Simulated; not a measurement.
# Gd2S4, B3LYP: a self-consistent calculation at fixed positions

Program: an electronic-structure code (development build), plane waves with its own PAW datasets. The cell is strained, with displaced atoms. It was generated, and needn't be a real material.

## Input

Lengths are in Å, energies in eV and positions fractional. Keys for the starting density, mixing and convergence are left out.

```yaml
crystal:
  lattice:
    - [0.089041, 3.877159, 3.896058]
    - [3.968907, -0.020655, 4.005754]
    - [3.97236, 3.990308, -0.024108]
  atoms:
    - { symbol: Gd, position: [0.999031, 0.001338, 0.994811], spin: 7.0 }
    - { symbol: Gd, position: [0.251041, 0.252237, 0.250699], spin: 7.0 }
    - { symbol: S, position: [0.630681, 0.62265, 0.614227] }
    - { symbol: S, position: [0.119825, 0.63572, 0.617335] }
    - { symbol: S, position: [0.626248, 0.634438, 0.111168] }
    - { symbol: S, position: [0.619419, 0.130667, 0.634859] }
kpoints:
  mp_grid: { grid: [2, 2, 2], shift: [0, 0, 0] }
magnetization:
  spin_polarized: true
scf:
  occupations: { method: fermi_dirac }
hamiltonian:
  pseudopotentials: { kind: paw }
  xc: b3lyp
basis:
  ecutwfc: 420
```

## Result

The hybrid ran on the mesh above. Its free energy and density were then corrected to a 4×4×4 mesh, by adding the change that a BLYP run showed between the two meshes.

- Free energy: -22320.4943 eV per cell, -3720.0824 eV per atom (its zero depends on the PAW datasets)
- Valence electrons: 60
- k-points at the start of the run: 8
- Spin: collinear
- Total spin moment of the cell: about 15.3 μB

Electrons near each atom are the smooth valence density's integral over a sphere (radii in Å: Gd 1.40, S 1.32). The spheres may overlap, only waves up to 11 Å⁻¹ are summed, and the values aren't ionic charges. The spin moments are the program's own, from other spheres that don't overlap.

| Atom | Electrons | Spin moment, μB |
|---|---|---|
| Gd 1 | 15.62 | 7.33 |
| Gd 2 | 15.62 | 7.32 |
| S 3 | 5.22 | -0.03 |
| S 4 | 5.22 | -0.04 |
| S 5 | 5.21 | -0.03 |
| S 6 | 5.21 | -0.03 |

Long-wave Fourier components of the smooth valence density, as its integral over the cell times exp(-iG·r), in electrons:

| h k l | d, Å | Re | Im |
|---|---|---|---|
| 0 0 1 | 4.607 | 7.67 | -7.11 |
| 0 1 0 | 4.602 | 7.69 | -7.53 |
| 1 1 1 | 4.571 | 7.73 | 8.27 |
| 1 0 0 | 4.434 | 7.56 | -7.32 |
| 1 1 0 | 3.961 | -0.19 | 0.21 |
| 1 0 1 | 3.942 | -0.60 | 0.58 |
| 0 1 1 | 3.925 | 0.52 | 0.53 |
| 0 1 -1 | 2.843 | 19.6 | -0.62 |
| 1 2 1 | 2.819 | 19.4 | -0.28 |
| 1 1 2 | 2.815 | 19.3 | -0.34 |
| 1 0 -1 | 2.757 | 18.9 | -0.03 |
| 1 -1 0 | 2.748 | 18.8 | -0.19 |
| 2 1 1 | 2.747 | 18.8 | -0.10 |
| 1 2 0 | 2.417 | 11.1 | 10.6 |

This state isn't known to be the ground state.
